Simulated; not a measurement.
# SbMn2Na3O6, a composed functional: a self-consistent calculation at fixed positions

Program: an electronic-structure code (development build), plane waves with its own PAW datasets. The cell is strained, with displaced atoms. It was generated, and needn't be a real material.

## Input

Lengths are in Å, energies in eV and positions fractional. Keys for the starting density, mixing and convergence are left out.

```yaml
crystal:
  lattice:
    - [2.811993, 4.856712, 0.00346]
    - [2.811905, -4.856661, 0.000554]
    - [1.899316, -0.001637, -5.541452]
  atoms:
    - { symbol: Sb, position: [0.028693, 0.023159, 0.990308] }
    - { symbol: Mn, position: [0.667007, 0.352915, 0.965152] }
    - { symbol: Mn, position: [0.329752, 0.674842, 0.990121] }
    - { symbol: Na, position: [0.492964, 0.477847, 0.502871] }
    - { symbol: Na, position: [0.851605, 0.166652, 0.491775] }
    - { symbol: Na, position: [0.177303, 0.83266, 0.500384] }
    - { symbol: O, position: [0.633601, 0.948514, 0.212548] }
    - { symbol: O, position: [0.058491, 0.372721, 0.77748] }
    - { symbol: O, position: [0.375811, 0.06229, 0.766094] }
    - { symbol: O, position: [0.961666, 0.661642, 0.198968] }
    - { symbol: O, position: [0.736895, 0.733524, 0.809502] }
    - { symbol: O, position: [0.218747, 0.238221, 0.197578] }
kpoints:
  mp_grid: { grid: [4, 4, 3], shift: [0.0, 0.0, 0.0] }
magnetization:
  spin_polarized: false
scf:
  occupations: { method: gaussian, width: 0.1102 }
  lower_state_search: "off"
hamiltonian:
  pseudopotentials: { kind: paw }
  xc: { exchange: r2scan, correlation: pbe }
basis:
  ecutwfc: 500
```

## Result

- Free energy: -22182.8827 eV per cell, -1848.5736 eV per atom (its zero depends on the PAW datasets)
- Energy extrapolated to zero smearing: -22182.8242 eV per cell
- Valence electrons: 108
- k-points at the start of the run: 26
- Spin: not polarised

Electrons near each atom are the smooth valence density's integral over a sphere (radii in Å: Sb 1.40, Mn 1.40, Na 1.40, O 0.95). The spheres may overlap, only waves up to 11 Å⁻¹ are summed, and the values aren't ionic charges.

| Atom | Electrons |
|---|---|
| Sb 1 | 13.57 |
| Mn 2 | 14.17 |
| Mn 3 | 14.10 |
| Na 4 | 8.35 |
| Na 5 | 8.41 |
| Na 6 | 8.39 |
| O 7 | 5.62 |
| O 8 | 5.69 |
| O 9 | 5.70 |
| O 10 | 5.70 |
| O 11 | 5.67 |
| O 12 | 5.75 |

Long-wave Fourier components of the smooth valence density, as its integral over the cell times exp(-iG·r), in electrons:

| h k l | d, Å | Re | Im |
|---|---|---|---|
| 0 0 1 | 5.543 | 22.7 | 4.34 |
| 1 -1 0 | 4.857 | 2.49 | -1.22 |
| 1 0 0 | 4.667 | 2.67 | -3.53 |
| 0 1 0 | 4.667 | 1.45 | -1.12 |
| 0 1 1 | 4.207 | 1.04 | -1.58 |
| 1 0 1 | 4.206 | -0.30 | -3.46 |
| 1 -1 -1 | 3.654 | -1.98 | -0.07 |
| 1 -1 1 | 3.652 | 3.61 | -2.09 |
| 1 0 -1 | 3.156 | -0.07 | 2.55 |
| 0 1 -1 | 3.155 | -4.78 | 4.94 |
| 1 1 1 | 2.774 | 10.5 | -2.05 |
| 0 0 2 | 2.771 | 23.9 | 4.86 |
| 2 -1 0 | 2.766 | 5.66 | 3.38 |
| 1 -2 0 | 2.766 | 2.76 | 6.59 |

This state isn't known to be the ground state.
